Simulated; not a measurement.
# Al2O4H2Mn, PBEsol +U: a self-consistent calculation at fixed positions

Program: an electronic-structure code (development build), plane waves with its own PAW datasets. The cell is a crystal's, with a point defect. It was generated, and needn't be a real material.

## Input

Lengths are in Å, energies in eV and positions fractional. Keys for the starting density, mixing and convergence are left out.

```yaml
crystal:
  lattice:
    - [2.895626, 0.003837, 0.034147]
    - [1.439648, -6.401558, -0.021536]
    - [-0.044038, -0.023399, -3.733898]
  atoms:
    - { symbol: Al, position: [0.670132, 0.64293, 0.726502] }
    - { symbol: Al, position: [0.352352, 0.389003, 0.25022] }
    - { symbol: O, position: [0.241004, 0.408723, 0.794667] }
    - { symbol: O, position: [0.704007, 0.562761, 0.269651] }
    - { symbol: O, position: [0.036106, 0.85491, 0.768573] }
    - { symbol: O, position: [0.886836, 0.186255, 0.261953] }
    - { symbol: H, position: [0.003309, 0.948616, 0.619466] }
    - { symbol: H, position: [0.955337, 0.041798, 0.105738] }
    - { symbol: Mn, position: [0.370639, 0.094831, 0.763035], spin: 4.5 }
kpoints:
  mp_grid: { grid: [6, 3, 5], shift: [0.5, 0.5, 0.0] }
magnetization:
  spin_polarized: true
  magnetic_field: -222.41
scf:
  occupations: { method: fermi_dirac }
hamiltonian:
  pseudopotentials: { kind: paw }
  xc: pbesol
  hubbard:
    projectors: all-electron-ortho-atomic
    sites: [{ species: Mn, l: d, u_eff: 5.13 }]
total_charge: 1
basis:
  ecutwfc: 420
```

## Result

- Free energy: -7202.8247 eV per cell, -800.3139 eV per atom (its zero depends on the PAW datasets)
- Energy extrapolated to zero smearing: -7202.8165 eV per cell
- Valence electrons: 46
- k-points at the start of the run: 45
- Spin: collinear
- Total spin moment of the cell: about -4.4 μB

Electrons near each atom are the smooth valence density's integral over a sphere (radii in Å: Al 1.40, O 0.95, H 0.66, Mn 1.40). The spheres may overlap, only waves up to 11 Å⁻¹ are summed, and the values aren't ionic charges. The spin moments are the program's own, from other spheres that don't overlap.

| Atom | Electrons | Spin moment, μB |
|---|---|---|
| Al 1 | 3.13 | -0.01 |
| Al 2 | 4.65 | 0.00 |
| O 3 | 5.85 | -0.02 |
| O 4 | 5.91 | -0.01 |
| O 5 | 6.07 | -0.02 |
| O 6 | 5.83 | -0.04 |
| H 7 | 1.62 | 0.00 |
| H 8 | 0.81 | 0.00 |
| Mn 9 | 14.72 | -3.05 |

Eigenvalues of the Hubbard occupation matrices (spin up; spin down):

- Mn 9 3d: 0.03 0.04 0.04 0.06 0.61; 0.97 0.98 0.98 0.98 0.99

Long-wave Fourier components of the smooth valence density, as its integral over the cell times exp(-iG·r), in electrons:

| h k l | d, Å | Re | Im |
|---|---|---|---|
| 0 1 0 | 6.403 | 5.69 | -9.00 |
| 0 0 1 | 3.733 | 1.85 | 11.4 |
| 0 1 1 | 3.242 | 1.89 | 9.70 |
| 0 1 -1 | 3.208 | -0.99 | -11.7 |
| 0 2 0 | 3.201 | 5.82 | -7.88 |
| 1 0 0 | 2.825 | 0.16 | -5.41 |
| 1 1 0 | 2.822 | -4.71 | -1.96 |
| 0 2 1 | 2.445 | -3.60 | 4.92 |
| 0 2 -1 | 2.416 | 4.56 | -2.89 |
| 1 -1 0 | 2.399 | 4.18 | -8.28 |
| 1 2 0 | 2.393 | -2.41 | 5.35 |
| 1 0 -1 | 2.281 | -16.3 | 1.56 |
| 1 1 -1 | 2.274 | 7.19 | 11.8 |
| 1 1 1 | 2.230 | -9.26 | -8.79 |

This state isn't known to be the ground state.
